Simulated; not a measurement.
# MnS, PBE +U: a self-consistent calculation at fixed positions

Program: an electronic-structure code (development build), plane waves with its own PAW datasets. The cell is a known structure type with other elements put in, at an estimated volume. It was generated, and needn't be a real material.

## Input

Lengths are in Å, energies in eV and positions fractional. Keys for the starting density, mixing and convergence are left out.

```yaml
crystal:
  lattice:
    - [0.0, 2.66749421, 2.66749421]
    - [2.66749421, 0.0, 2.66749421]
    - [2.66749421, 2.66749421, 0.0]
  atoms:
    - { symbol: Mn, position: [0.0, 0.0, 0.0], spin: 4.5 }
    - { symbol: S, position: [0.5, 0.5, 0.5] }
kpoints:
  mp_grid: { grid: [6, 6, 6], shift: [0.0, 0.0, 0.0] }
magnetization:
  spin_polarized: true
scf:
  occupations: { method: gaussian, width: 0.0689 }
hamiltonian:
  pseudopotentials: { kind: paw }
  xc: pbe
  hubbard:
    sites: [{ species: Mn, l: d, u_eff: 5.93 }]
    projectors: all-electron-ortho-atomic
basis:
  ecutwfc: 420
```

## Result

- Free energy: -4800.9024 eV per cell, -2400.4512 eV per atom (its zero depends on the PAW datasets)
- Energy extrapolated to zero smearing: -4800.9024 eV per cell
- Valence electrons: 21
- k-points at the start of the run: 16
- Spin: collinear
- Total spin moment of the cell: about 5.0 μB

Electrons near each atom are the smooth valence density's integral over a sphere (radii in Å: Mn 1.40, S 1.32). The spheres may overlap, only waves up to 11 Å⁻¹ are summed, and the values aren't ionic charges. The spin moments are the program's own, from other spheres that don't overlap.

| Atom | Electrons | Spin moment, μB |
|---|---|---|
| Mn 1 | 13.74 | 4.60 |
| S 2 | 5.42 | 0.05 |

Eigenvalues of the Hubbard occupation matrices (spin up; spin down):

- Mn 1 3d: 0.99 0.99 1.00 1.00 1.00; 0.02 0.02 0.02 0.08 0.08

Long-wave Fourier components of the smooth valence density, as its integral over the cell times exp(-iG·r), in electrons:

| h k l | d, Å | Re | Im |
|---|---|---|---|
| 0 0 1 | 3.080 | 7.60 | 0.00 |
| 0 1 0 | 3.080 | 7.60 | 0.00 |
| 1 0 0 | 3.080 | 7.60 | 0.00 |
| 1 1 1 | 3.080 | 7.60 | 0.00 |
| 0 1 1 | 2.667 | 11.6 | 0.00 |
| 1 0 1 | 2.667 | 11.6 | 0.00 |
| 1 1 0 | 2.667 | 11.6 | 0.00 |
| 1 2 1 | 1.886 | 7.69 | 0.00 |
| 2 1 1 | 1.886 | 7.69 | 0.00 |
| 0 1 -1 | 1.886 | 7.69 | 0.00 |
| 1 0 -1 | 1.886 | 7.69 | 0.00 |
| 1 1 2 | 1.886 | 7.69 | 0.00 |
| 1 -1 0 | 1.886 | 7.69 | 0.00 |
| 0 1 2 | 1.609 | 5.81 | 0.00 |

This state isn't known to be the ground state.
